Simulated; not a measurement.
# LuZn, r2SCAN: a self-consistent calculation at fixed positions

Program: an electronic-structure code (development build), plane waves with its own PAW datasets. The cell matches entry 1523860 of the Crystallography Open Database, at 1.035 times its volume per atom.

## Input

Lengths are in Å, energies in eV and positions fractional. Keys for the starting density, mixing and convergence are left out.

```yaml
crystal:
  lattice:
    - [3.531021, 0.0, 0.0]
    - [0.0, 3.531021, 0.0]
    - [0.0, 0.0, 3.531021]
  atoms:
    - { symbol: Lu, position: [0.0, 0.0, 0.0] }
    - { symbol: Zn, position: [0.5, 0.5, 0.5] }
kpoints:
  mp_grid: { grid: [5, 5, 5], shift: [0.0, 0.0, 0.0] }
magnetization:
  spin_polarized: false
scf:
  occupations: { method: fermi_dirac, width: 0.0128 }
  lower_state_search: "off"
hamiltonian:
  pseudopotentials: { kind: paw }
  xc: r2scan
basis:
  ecutwfc: 500
```

## Result

- Free energy: -18070.0712 eV per cell, -9035.0356 eV per atom (its zero depends on the PAW datasets)
- Energy extrapolated to zero smearing: -18070.0710 eV per cell
- Valence electrons: 37
- k-points at the start of the run: 10
- Spin: not polarised

Electrons near each atom are the smooth valence density's integral over a sphere (radii in Å: Lu 1.40, Zn 1.40). The spheres may overlap, only waves up to 11 Å⁻¹ are summed, and the values aren't ionic charges.

| Atom | Electrons |
|---|---|
| Lu 1 | 22.86 |
| Zn 2 | 11.33 |

Long-wave Fourier components of the smooth valence density, as its integral over the cell times exp(-iG·r), in electrons:

| h k l | d, Å | Re | Im |
|---|---|---|---|
| 0 0 1 | 3.531 | 9.45 | 0.00 |
| 0 1 0 | 3.531 | 9.45 | 0.00 |
| 1 0 0 | 3.531 | 9.45 | 0.00 |
| 0 1 1 | 2.497 | 22.7 | 0.00 |
| 0 1 -1 | 2.497 | 22.7 | 0.00 |
| 1 0 1 | 2.497 | 22.7 | 0.00 |
| 1 0 -1 | 2.497 | 22.7 | 0.00 |
| 1 1 0 | 2.497 | 22.7 | 0.00 |
| 1 -1 0 | 2.497 | 22.7 | 0.00 |
| 1 1 1 | 2.039 | 6.47 | 0.00 |
| 1 1 -1 | 2.039 | 6.47 | 0.00 |
| 1 -1 1 | 2.039 | 6.47 | 0.00 |
| 1 -1 -1 | 2.039 | 6.47 | 0.00 |
| 0 0 2 | 1.766 | 16.7 | 0.00 |

This state isn't known to be the ground state.
